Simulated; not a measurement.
# RbHg4P3, a composed functional: a self-consistent calculation at fixed positions

Program: an electronic-structure code (development build), plane waves with its own PAW datasets. The cell is a known structure type with other elements put in, then strained and with its atoms displaced. It was generated, and needn't be a real material.

## Input

Lengths are in Å, energies in eV and positions fractional. Keys for the starting density, mixing and convergence are left out.

```yaml
crystal:
  lattice:
    - [4.506037, 0.009038, -0.014019]
    - [0.009038, 4.505885, -0.011958]
    - [-0.034773, -0.029662, 11.123342]
  atoms:
    - { symbol: Rb, position: [0.96027, 0.072745, 0.495868] }
    - { symbol: Hg, position: [0.001679, 0.483589, 0.131659] }
    - { symbol: Hg, position: [0.503119, 0.997577, 0.143303] }
    - { symbol: Hg, position: [0.969134, 0.455031, 0.813871] }
    - { symbol: Hg, position: [0.462416, 0.971693, 0.856806] }
    - { symbol: P, position: [0.510932, 0.508637, 0.295964] }
    - { symbol: P, position: [0.560797, 0.482906, 0.710984] }
    - { symbol: P, position: [0.982169, 0.941422, 0.991294] }
kpoints:
  mp_grid: { grid: [4, 4, 2], shift: [0.0, 0.0, 0.5] }
magnetization:
  spin_polarized: false
scf:
  occupations: { method: fermi_dirac }
  lower_state_search: "off"
hamiltonian:
  pseudopotentials: { kind: paw }
  xc: { exchange: rpbe, correlation: lda }
basis:
  ecutwfc: 420
```

## Result

- Free energy: -61327.4976 eV per cell, -7665.9372 eV per atom (its zero depends on the PAW datasets)
- Energy extrapolated to zero smearing: -61327.4632 eV per cell
- Valence electrons: 104
- k-points at the start of the run: 16
- Spin: not polarised

Electrons near each atom are the smooth valence density's integral over a sphere (radii in Å: Rb 1.40, Hg 1.40, P 1.39). The spheres may overlap, only waves up to 11 Å⁻¹ are summed, and the values aren't ionic charges.

| Atom | Electrons |
|---|---|
| Rb 1 | 7.45 |
| Hg 2 | 18.57 |
| Hg 3 | 18.56 |
| Hg 4 | 18.79 |
| Hg 5 | 18.61 |
| P 6 | 4.20 |
| P 7 | 4.70 |
| P 8 | 4.45 |

Long-wave Fourier components of the smooth valence density, as its integral over the cell times exp(-iG·r), in electrons:

| h k l | d, Å | Re | Im |
|---|---|---|---|
| 0 0 1 | 11.123 | 38.3 | 3.58 |
| 0 0 2 | 5.561 | -17.3 | -3.72 |
| 1 0 0 | 4.506 | 2.80 | 2.83 |
| 0 1 0 | 4.506 | 2.35 | -4.73 |
| 1 0 -1 | 4.185 | -2.82 | -5.52 |
| 0 1 -1 | 4.184 | 1.01 | 5.26 |
| 0 1 1 | 4.168 | 3.37 | 0.28 |
| 1 0 1 | 4.167 | -4.21 | 0.58 |
| 0 0 3 | 3.708 | -50.0 | -14.3 |
| 1 0 -2 | 3.512 | 5.12 | 2.84 |
| 0 1 -2 | 3.510 | 16.0 | -3.34 |
| 0 1 2 | 3.492 | 13.9 | 5.34 |
| 1 0 2 | 3.490 | 8.29 | -4.04 |
| 1 1 0 | 3.192 | -39.7 | -13.3 |

This state isn't known to be the ground state.
